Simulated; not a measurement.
# SbSe4Na3Re2ZnAu4, PBE: a self-consistent calculation at fixed positions

Program: an electronic-structure code (development build), plane waves with its own PAW datasets. The cell is a stack of two films. It was generated, and needn't be a real material.

## Input

Lengths are in Å, energies in eV and positions fractional. Keys for the starting density, mixing and convergence are left out.

```yaml
crystal:
  lattice:
    - [5.871197, 0.158399, 0.028943]
    - [2.553651, 6.211382, -0.082624]
    - [0.053882, -0.171002, 10.675547]
  atoms:
    - { symbol: Sb, position: [0.895689, 0.820271, 0.108557] }
    - { symbol: Se, position: [0.903003, 0.199096, 0.106196] }
    - { symbol: Se, position: [0.596374, 0.131985, 0.44743] }
    - { symbol: Se, position: [0.087785, 0.629051, 0.31598] }
    - { symbol: Se, position: [0.52429, 0.824555, 0.10788] }
    - { symbol: Na, position: [0.649194, 0.573415, 0.382953] }
    - { symbol: Na, position: [0.417693, 0.320221, 0.105293] }
    - { symbol: Na, position: [0.157689, 0.068569, 0.382308] }
    - { symbol: Re, position: [0.341567, 0.538566, 0.689508] }
    - { symbol: Zn, position: [0.761961, 0.727512, 0.87759] }
    - { symbol: Re, position: [0.050359, 0.133471, 0.786232] }
    - { symbol: Au, position: [0.243549, 0.231528, 0.644256] }
    - { symbol: Au, position: [0.946042, 0.832309, 0.738395] }
    - { symbol: Au, position: [0.652155, 0.427455, 0.833773] }
    - { symbol: Au, position: [0.350227, 0.032148, 0.926071] }
kpoints:
  mp_grid: { grid: [4, 3, 2], shift: [0.0, 0.0, 0.5] }
magnetization:
  spin_polarized: false
scf:
  occupations: { method: fermi_dirac }
  lower_state_search: "off"
hamiltonian:
  pseudopotentials: { kind: paw }
  xc: pbe
basis:
  ecutwfc: 420
```

## Result

- Free energy: -110460.3161 eV per cell, -7364.0211 eV per atom (its zero depends on the PAW datasets)
- Energy extrapolated to zero smearing: -110460.1488 eV per cell
- Valence electrons: 224
- k-points at the start of the run: 12
- Spin: not polarised

Electrons near each atom are the smooth valence density's integral over a sphere (radii in Å: Sb 1.40, Se 1.40, Na 1.40, Re 1.40, Zn 1.40, Au 1.40). The spheres may overlap, only waves up to 11 Å⁻¹ are summed, and the values aren't ionic charges.

| Atom | Electrons |
|---|---|
| Sb 1 | 13.45 |
| Se 2 | 14.97 |
| Se 3 | 14.80 |
| Se 4 | 14.95 |
| Se 5 | 15.49 |
| Na 6 | 8.19 |
| Na 7 | 8.33 |
| Na 8 | 8.21 |
| Re 9 | 13.76 |
| Zn 10 | 11.95 |
| Re 11 | 14.45 |
| Au 12 | 18.32 |
| Au 13 | 18.28 |
| Au 14 | 18.22 |
| Au 15 | 18.29 |

Long-wave Fourier components of the smooth valence density, as its integral over the cell times exp(-iG·r), in electrons:

| h k l | d, Å | Re | Im |
|---|---|---|---|
| 0 0 1 | 10.671 | 27.4 | 27.2 |
| 0 1 0 | 6.138 | 19.2 | -5.16 |
| 0 1 -1 | 5.395 | 1.49 | 16.9 |
| 1 0 0 | 5.369 | 3.49 | -0.08 |
| 0 0 2 | 5.336 | -23.7 | 4.25 |
| 0 1 1 | 5.249 | 28.0 | 12.1 |
| 1 1 0 | 5.225 | -9.89 | 3.57 |
| 1 0 1 | 4.838 | 9.06 | 22.0 |
| 1 0 -1 | 4.755 | -13.6 | 18.6 |
| 1 1 -1 | 4.704 | -10.1 | -29.3 |
| 1 1 1 | 4.681 | 5.11 | -21.0 |
| 0 1 -2 | 4.092 | 31.2 | -9.74 |
| 0 1 2 | 3.965 | 15.9 | -21.4 |
| 1 0 2 | 3.826 | -49.1 | 2.37 |

This state isn't known to be the ground state.
